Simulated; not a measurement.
# USi2Os2, PBE: a self-consistent calculation at fixed positions

Program: an electronic-structure code (development build), plane waves with its own PAW datasets. The cell is a known structure type with other elements put in, at an estimated volume. It was generated, and needn't be a real material.

## Input

Lengths are in Å, energies in eV and positions fractional. Keys for the starting density, mixing and convergence are left out.

```yaml
crystal:
  lattice:
    - [0.0, 4.13339949, 0.0]
    - [4.13339949, 0.0, 0.0]
    - [2.06669974, 2.06669974, -4.83384847]
  atoms:
    - { symbol: U, position: [0.0, 0.0, 0.0] }
    - { symbol: Si, position: [0.3726, 0.3726, 0.2548] }
    - { symbol: Si, position: [0.6274, 0.6274, 0.7452] }
    - { symbol: Os, position: [0.75, 0.25, 0.5] }
    - { symbol: Os, position: [0.25, 0.75, 0.5] }
kpoints:
  mp_grid: { grid: [5, 5, 4], shift: [0.5, 0.5, 0.0] }
magnetization:
  spin_polarized: true
scf:
  occupations: { method: fermi_dirac, width: 0.1125 }
hamiltonian:
  pseudopotentials: { kind: paw }
  xc: pbe
basis:
  ecutwfc: 420
```

## Result

- Free energy: -38133.8933 eV per cell, -7626.7787 eV per atom (its zero depends on the PAW datasets)
- Energy extrapolated to zero smearing: -38133.7740 eV per cell
- Valence electrons: 54
- k-points at the start of the run: 33
- Spin: collinear
- Total spin moment of the cell: about 1.6 μB

Electrons near each atom are the smooth valence density's integral over a sphere (radii in Å: U 1.40, Si 1.40, Os 1.40). The spheres may overlap, only waves up to 11 Å⁻¹ are summed, and the values aren't ionic charges. The spin moments are the program's own, from other spheres that don't overlap.

| Atom | Electrons | Spin moment, μB |
|---|---|---|
| U 1 | 10.83 | 1.62 |
| Si 2 | 4.21 | -0.01 |
| Si 3 | 4.21 | -0.01 |
| Os 4 | 15.21 | -0.10 |
| Os 5 | 15.21 | -0.10 |

Long-wave Fourier components of the smooth valence density, as the integral over the cell of the density times exp(-iG·r), in electrons:

| h k l | d, Å | Re | Im |
|---|---|---|---|
| 0 0 1 | 4.834 | -16.2 | 0.00 |
| 0 1 0 | 3.801 | 5.01 | 0.00 |
| 0 1 1 | 3.801 | 5.01 | 0.00 |
| 1 0 0 | 3.801 | 5.01 | 0.00 |
| 1 0 1 | 3.801 | 5.01 | 0.00 |
| 1 1 1 | 2.923 | -10.6 | 0.00 |
| 1 -1 0 | 2.923 | -10.6 | 0.00 |
| 0 1 2 | 2.541 | 4.84 | 0.00 |
| 0 1 -1 | 2.541 | 4.84 | 0.00 |
| 1 0 2 | 2.541 | 4.84 | 0.00 |
| 1 0 -1 | 2.541 | 4.84 | 0.00 |
| 1 1 0 | 2.501 | 18.3 | 0.00 |
| 1 1 2 | 2.501 | 18.3 | 0.00 |
| 1 -1 1 | 2.501 | 18.3 | 0.00 |

This state isn't known to be the ground state. An open f shell has many self-consistent states, and a run often ends in a higher one.
